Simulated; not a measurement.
# TbO2, PBE +U with spin-orbit coupling: a self-consistent calculation at fixed positions

Program: an electronic-structure code (development build), plane waves with its own PAW datasets. The cell is a known structure type with other elements put in, at an estimated volume. It was generated, and needn't be a real material.

## Input

Lengths are in Å, energies in eV and positions fractional. Keys for the starting density, mixing and convergence are left out.

```yaml
crystal:
  lattice:
    - [0.0, 2.5979199, 2.5979199]
    - [2.5979199, 0.0, 2.5979199]
    - [2.5979199, 2.5979199, 0.0]
  atoms:
    - { symbol: Tb, position: [0.0, 0.0, 0.0] }
    - { symbol: O, position: [0.25, 0.25, 0.25] }
    - { symbol: O, position: [0.75, 0.75, 0.75] }
kpoints:
  mp_grid: { grid: [6, 6, 6], shift: [0.0, 0.0, 0.0] }
magnetization:
  noncollinear: true
  spin_orbit: true
scf:
  occupations: { method: fermi_dirac, width: 0.0299 }
hamiltonian:
  pseudopotentials: { kind: paw_fr }
  xc: pbe
  hubbard:
    projectors: all-electron-ortho-atomic
    sites: [{ species: Tb, l: f, u_eff: 6.04 }]
basis:
  ecutwfc: 420
```

## Result

- Free energy: -11086.5604 eV per cell, -3695.5201 eV per atom (its zero depends on the PAW datasets)
- Energy extrapolated to zero smearing: -11086.5523 eV per cell
- Valence electrons: 31
- k-points at the start of the run: 112 (the crystal's symmetry wasn't imposed)
- Spin: spinor wavefunctions, with every site's spin moment under 0.01 μB

Electrons near each atom are the smooth valence density's integral over a sphere (radii in Å: Tb 1.40, O 0.95). The spheres may overlap, only waves up to 11 Å⁻¹ are summed, and the values aren't ionic charges.

| Atom | Electrons |
|---|---|
| Tb 1 | 17.12 |
| O 2 | 5.69 |
| O 3 | 5.69 |

Eigenvalues of the Hubbard occupation matrices (spin and orbital together):

- Tb 1 4f: 0.01 0.01 0.02 0.02 0.04 0.04 0.98 0.98 0.99 0.99 0.99 0.99 1.00 1.00

Long-wave Fourier components of the smooth valence density, as its integral over the cell times exp(-iG·r), in electrons:

| h k l | d, Å | Re | Im |
|---|---|---|---|
| 0 0 1 | 3.000 | 11.6 | 0.00 |
| 0 1 0 | 3.000 | 11.6 | 0.00 |
| 1 0 0 | 3.000 | 11.6 | 0.00 |
| 1 1 1 | 3.000 | 11.6 | 0.00 |
| 0 1 1 | 2.598 | 2.10 | 0.00 |
| 1 0 1 | 2.598 | 2.10 | 0.00 |
| 1 1 0 | 2.598 | 2.10 | 0.00 |
| 0 1 -1 | 1.837 | 12.0 | 0.00 |
| 1 0 -1 | 1.837 | 12.0 | 0.00 |
| 1 1 2 | 1.837 | 12.0 | 0.00 |
| 1 2 1 | 1.837 | 12.0 | 0.00 |
| 1 -1 0 | 1.837 | 12.0 | 0.00 |
| 2 1 1 | 1.837 | 12.0 | 0.00 |
| 0 1 2 | 1.567 | 5.02 | 0.00 |

A later search on this cell and these settings reached a lower state, so the state above isn't the ground state. An open f shell has many self-consistent states, and a run often ends in a higher one.
